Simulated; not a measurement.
# Zn2Cr4S7, PBE: a self-consistent calculation at fixed positions

Program: an electronic-structure code (development build), plane waves with its own PAW datasets. The cell is a crystal's, with a point defect. It was generated, and needn't be a real material.

## Input

Lengths are in Å, energies in eV and positions fractional. Keys for the starting density, mixing and convergence are left out.

```yaml
crystal:
  lattice:
    - [-0.08763, 5.126476, 5.329135]
    - [4.960973, 0.130911, 5.110594]
    - [4.99195, 4.938913, 0.099933]
  atoms:
    - { symbol: Zn, position: [0.112244, 0.118692, 0.141349] }
    - { symbol: Zn, position: [0.880529, 0.863543, 0.872765] }
    - { symbol: Cr, position: [0.500202, 0.492383, 0.500612] }
    - { symbol: Cr, position: [0.008401, 0.493102, 0.486829] }
    - { symbol: Cr, position: [0.503591, 0.511354, 0.984588] }
    - { symbol: Cr, position: [0.50696, 0.990104, 0.504401] }
    - { symbol: S, position: [0.268566, 0.250552, 0.259707] }
    - { symbol: S, position: [0.2933, 0.730955, 0.736928] }
    - { symbol: S, position: [0.259806, 0.256422, 0.733624] }
    - { symbol: S, position: [0.725362, 0.254236, 0.257079] }
    - { symbol: S, position: [0.752498, 0.735184, 0.73961] }
    - { symbol: S, position: [0.27071, 0.708586, 0.265338] }
    - { symbol: S, position: [0.735374, 0.740164, 0.273526] }
kpoints:
  mp_grid: { grid: [3, 3, 3], shift: [0.5, 0.0, 0.5] }
magnetization:
  spin_polarized: false
scf:
  occupations: { method: fermi_dirac }
  lower_state_search: "off"
hamiltonian:
  pseudopotentials: { kind: paw }
  xc: pbe
basis:
  ecutwfc: 420
```

## Result

- Free energy: -26465.9169 eV per cell, -2035.8398 eV per atom (its zero depends on the PAW datasets)
- Energy extrapolated to zero smearing: -26465.5197 eV per cell
- Valence electrons: 122
- k-points at the start of the run: 14
- Spin: not polarised

Electrons near each atom are the smooth valence density's integral over a sphere (radii in Å: Zn 1.40, Cr 1.40, S 1.32). The spheres may overlap, only waves up to 11 Å⁻¹ are summed, and the values aren't ionic charges.

| Atom | Electrons |
|---|---|
| Zn 1 | 11.39 |
| Zn 2 | 11.20 |
| Cr 3 | 13.29 |
| Cr 4 | 13.17 |
| Cr 5 | 13.27 |
| Cr 6 | 13.36 |
| S 7 | 5.39 |
| S 8 | 5.43 |
| S 9 | 5.36 |
| S 10 | 5.39 |
| S 11 | 5.40 |
| S 12 | 5.40 |
| S 13 | 5.39 |

Long-wave Fourier components of the smooth valence density, as its integral over the cell times exp(-iG·r), in electrons:

| h k l | d, Å | Re | Im |
|---|---|---|---|
| 1 0 0 | 6.019 | -12.8 | -4.21 |
| 1 1 1 | 5.883 | 11.8 | -5.15 |
| 0 0 1 | 5.729 | -13.3 | -4.86 |
| 0 1 0 | 5.686 | -12.6 | 5.93 |
| 1 1 0 | 5.161 | -3.82 | -0.19 |
| 0 1 1 | 5.019 | -6.04 | 0.87 |
| 1 0 1 | 4.960 | 4.55 | -1.00 |
| 2 1 1 | 3.693 | -15.3 | -0.36 |
| 1 0 -1 | 3.640 | 15.2 | 3.45 |
| 1 2 1 | 3.558 | -21.6 | 0.06 |
| 1 -1 0 | 3.546 | 22.0 | 2.78 |
| 1 1 2 | 3.510 | -14.8 | 0.21 |
| 0 1 -1 | 3.469 | 21.6 | 1.79 |
| 2 1 0 | 3.172 | -30.1 | -2.77 |

This state isn't known to be the ground state.
